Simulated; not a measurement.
# Fe4Cu2, r2SCAN: a self-consistent calculation at fixed positions

Program: an electronic-structure code (development build), plane waves with its own PAW datasets. The cell is a known structure type with other elements put in, at an estimated volume. It was generated, and needn't be a real material.

## Input

Lengths are in Å, energies in eV and positions fractional. Keys for the starting density, mixing and convergence are left out.

```yaml
crystal:
  lattice:
    - [3.44038, 0.0, 0.0]
    - [0.0, 3.44038, 0.0]
    - [0.0, 0.0, 5.665672]
  atoms:
    - { symbol: Fe, position: [0.0, 0.0, 0.0] }
    - { symbol: Fe, position: [0.5, 0.5, 0.0] }
    - { symbol: Fe, position: [0.0, 0.5, 0.33] }
    - { symbol: Fe, position: [0.5, 0.0, 0.67] }
    - { symbol: Cu, position: [0.0, 0.5, 0.735] }
    - { symbol: Cu, position: [0.5, 0.0, 0.265] }
kpoints:
  mp_grid: { grid: [5, 5, 3], shift: [0.5, 0.5, 0.0] }
magnetization:
  spin_polarized: false
scf:
  occupations: { method: fermi_dirac, width: 0.0626 }
  lower_state_search: "off"
hamiltonian:
  pseudopotentials: { kind: paw }
  xc: r2scan
basis:
  ecutwfc: 500
```

## Result

- Free energy: -31199.0381 eV per cell, -5199.8397 eV per atom (its zero depends on the PAW datasets)
- Energy extrapolated to zero smearing: -31198.9657 eV per cell
- Valence electrons: 102
- k-points at the start of the run: 12
- Spin: not polarised

Electrons near each atom are the smooth valence density's integral over a sphere (radii in Å: Fe 1.40, Cu 1.40). The spheres may overlap, only waves up to 11 Å⁻¹ are summed, and the values aren't ionic charges.

| Atom | Electrons |
|---|---|
| Fe 1 | 16.47 |
| Fe 2 | 16.47 |
| Fe 3 | 15.88 |
| Fe 4 | 15.88 |
| Cu 5 | 19.40 |
| Cu 6 | 19.40 |

Long-wave Fourier components of the smooth valence density, as its integral over the cell times exp(-iG·r), in electrons:

| h k l | d, Å | Re | Im |
|---|---|---|---|
| 0 0 1 | 5.666 | 11.7 | 0.00 |
| 0 1 1 | 2.941 | 0.00 | -8.86 |
| 0 1 -1 | 2.941 | 0.00 | 8.86 |
| 1 0 1 | 2.941 | 0.00 | 8.86 |
| 1 0 -1 | 2.941 | 0.00 | -8.86 |
| 0 0 2 | 2.833 | -17.6 | 0.00 |
| 1 1 0 | 2.433 | -25.9 | 0.00 |
| 1 -1 0 | 2.433 | -25.9 | 0.00 |
| 1 1 1 | 2.235 | 29.7 | 0.00 |
| 1 1 -1 | 2.235 | 29.7 | 0.00 |
| 1 -1 1 | 2.235 | 29.7 | 0.00 |
| 1 -1 -1 | 2.235 | 29.7 | 0.00 |
| 0 1 2 | 2.187 | 0.00 | -10.8 |
| 0 1 -2 | 2.187 | 0.00 | 10.8 |

This state isn't known to be the ground state.
